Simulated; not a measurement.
# Ca3Li3Pb3, PBE: a self-consistent calculation at fixed positions

Program: an electronic-structure code (development build), plane waves with its own PAW datasets. The cell is strained, with displaced atoms. It was generated, and needn't be a real material.

## Input

Lengths are in Å, energies in eV and positions fractional. Keys for the starting density, mixing and convergence are left out.

```yaml
crystal:
  lattice:
    - [2.535684, 4.214507, -0.103213]
    - [-2.418391, 4.146787, -0.128872]
    - [0.057164, -0.29852, 10.835575]
  atoms:
    - { symbol: Ca, position: [0.997264, 0.995054, 0.339892] }
    - { symbol: Ca, position: [0.985868, 0.013249, 0.670213] }
    - { symbol: Ca, position: [0.006653, 0.030157, 0.999081] }
    - { symbol: Li, position: [0.695634, 0.683195, 0.213478] }
    - { symbol: Li, position: [0.697359, 0.640439, 0.791196] }
    - { symbol: Li, position: [0.311722, 0.347879, 0.494481] }
    - { symbol: Pb, position: [0.309923, 0.361299, 0.154072] }
    - { symbol: Pb, position: [0.359757, 0.311842, 0.842551] }
    - { symbol: Pb, position: [0.665725, 0.641535, 0.503264] }
kpoints:
  mp_grid: { grid: [4, 4, 2], shift: [0.5, 0.5, 0.5] }
magnetization:
  spin_polarized: false
scf:
  occupations: { method: fermi_dirac }
  lower_state_search: "off"
hamiltonian:
  pseudopotentials: { kind: paw }
  xc: pbe
basis:
  ecutwfc: 420
```

## Result

- Free energy: -41787.8084 eV per cell, -4643.0898 eV per atom (its zero depends on the PAW datasets)
- Energy extrapolated to zero smearing: -41787.7570 eV per cell
- Valence electrons: 81
- k-points at the start of the run: 16
- Spin: not polarised

Electrons near each atom are the smooth valence density's integral over a sphere (radii in Å: Ca 1.40, Li 1.40, Pb 1.40). The spheres may overlap, only waves up to 11 Å⁻¹ are summed, and the values aren't ionic charges.

| Atom | Electrons |
|---|---|
| Ca 1 | 8.44 |
| Ca 2 | 8.45 |
| Ca 3 | 8.44 |
| Li 4 | 2.70 |
| Li 5 | 2.72 |
| Li 6 | 2.71 |
| Pb 7 | 12.15 |
| Pb 8 | 12.15 |
| Pb 9 | 12.20 |

Long-wave Fourier components of the smooth valence density, as its integral over the cell times exp(-iG·r), in electrons:

| h k l | d, Å | Re | Im |
|---|---|---|---|
| 0 0 1 | 10.823 | -0.08 | 0.67 |
| 0 0 2 | 5.411 | 1.19 | 0.23 |
| 1 0 0 | 4.313 | 3.79 | -5.81 |
| 0 1 0 | 4.208 | 0.92 | -8.84 |
| 1 1 0 | 4.175 | 4.03 | 5.33 |
| 1 0 -1 | 4.032 | 1.74 | -13.3 |
| 1 0 1 | 3.981 | -1.96 | -17.1 |
| 0 1 -1 | 3.973 | -1.10 | -16.8 |
| 1 1 -1 | 3.970 | -2.19 | 13.4 |
| 0 1 1 | 3.873 | 3.17 | -13.0 |
| 1 1 1 | 3.824 | -0.71 | 14.2 |
| 0 0 3 | 3.607 | -12.2 | -1.22 |
| 1 0 -2 | 3.404 | 0.27 | 8.49 |
| 1 1 -2 | 3.398 | 1.53 | -11.5 |

This state isn't known to be the ground state.
